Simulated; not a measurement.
# Li6Mg2Ca2Te2, a composed functional: a self-consistent calculation at fixed positions

Program: an electronic-structure code (development build), plane waves with its own PAW datasets. The cell is a stack of two films. It was generated, and needn't be a real material.

## Input

Lengths are in Å, energies in eV and positions fractional. Keys for the starting density, mixing and convergence are left out.

```yaml
crystal:
  lattice:
    - [4.386004, 0.000756, -0.001743]
    - [-0.000756, -4.385497, 0.001458]
    - [-0.005155, -0.004311, 12.980791]
  atoms:
    - { symbol: Li, position: [0.200205, 0.564626, 0.051406] }
    - { symbol: Li, position: [0.725121, 0.086868, 0.283529] }
    - { symbol: Li, position: [0.73251, 0.078726, 0.057698] }
    - { symbol: Li, position: [0.238933, 0.568737, 0.285192] }
    - { symbol: Mg, position: [0.727654, 0.564518, 0.171059] }
    - { symbol: Mg, position: [0.228521, 0.072621, 0.393936] }
    - { symbol: Li, position: [0.24882, 0.095555, 0.17191] }
    - { symbol: Li, position: [0.719048, 0.576449, 0.401842] }
    - { symbol: Ca, position: [0.925015, 0.793647, 0.576955] }
    - { symbol: Ca, position: [0.431729, 0.280762, 0.828718] }
    - { symbol: Te, position: [0.436498, 0.277719, 0.576379] }
    - { symbol: Te, position: [0.934185, 0.784587, 0.827732] }
kpoints:
  mp_grid: { grid: [4, 4, 2], shift: [0.0, 0.0, 0.5] }
magnetization:
  spin_polarized: false
scf:
  occupations: { method: fermi_dirac }
  lower_state_search: "off"
hamiltonian:
  pseudopotentials: { kind: paw }
  xc: { exchange: { pbe: 0.47, rpw86: 0.53 }, correlation: pbe }
basis:
  ecutwfc: 420
```

## Result

- Free energy: -22762.5376 eV per cell, -1896.8781 eV per atom (its zero depends on the PAW datasets)
- Energy extrapolated to zero smearing: -22762.4568 eV per cell
- Valence electrons: 90
- k-points at the start of the run: 16
- Spin: not polarised

Electrons near each atom are the smooth valence density's integral over a sphere (radii in Å: Li 1.40, Mg 1.40, Ca 1.40, Te 1.40). The spheres may overlap, only waves up to 11 Å⁻¹ are summed, and the values aren't ionic charges.

| Atom | Electrons |
|---|---|
| Li 1 | 2.64 |
| Li 2 | 2.92 |
| Li 3 | 2.67 |
| Li 4 | 2.91 |
| Mg 5 | 9.06 |
| Mg 6 | 9.08 |
| Li 7 | 2.81 |
| Li 8 | 2.77 |
| Ca 9 | 8.52 |
| Ca 10 | 8.43 |
| Te 11 | 14.29 |
| Te 12 | 14.23 |

Long-wave Fourier components of the smooth valence density, as its integral over the cell times exp(-iG·r), in electrons:

| h k l | d, Å | Re | Im |
|---|---|---|---|
| 0 0 1 | 12.981 | -10.2 | 7.22 |
| 0 0 2 | 6.490 | -3.94 | 0.64 |
| 1 0 0 | 4.386 | -0.37 | 0.47 |
| 0 1 0 | 4.386 | 0.60 | -1.23 |
| 0 0 3 | 4.327 | -23.0 | 8.29 |
| 1 0 -1 | 4.156 | 5.17 | 6.99 |
| 0 1 1 | 4.156 | -8.38 | 12.0 |
| 1 0 1 | 4.154 | 6.09 | 12.0 |
| 0 1 -1 | 4.154 | -3.94 | 6.66 |
| 1 0 -2 | 3.635 | -11.6 | -14.2 |
| 0 1 2 | 3.635 | -0.41 | 3.84 |
| 1 0 2 | 3.633 | 4.11 | 2.29 |
| 0 1 -2 | 3.633 | 6.69 | -16.9 |
| 0 0 4 | 3.245 | -20.3 | -23.6 |

This state isn't known to be the ground state.
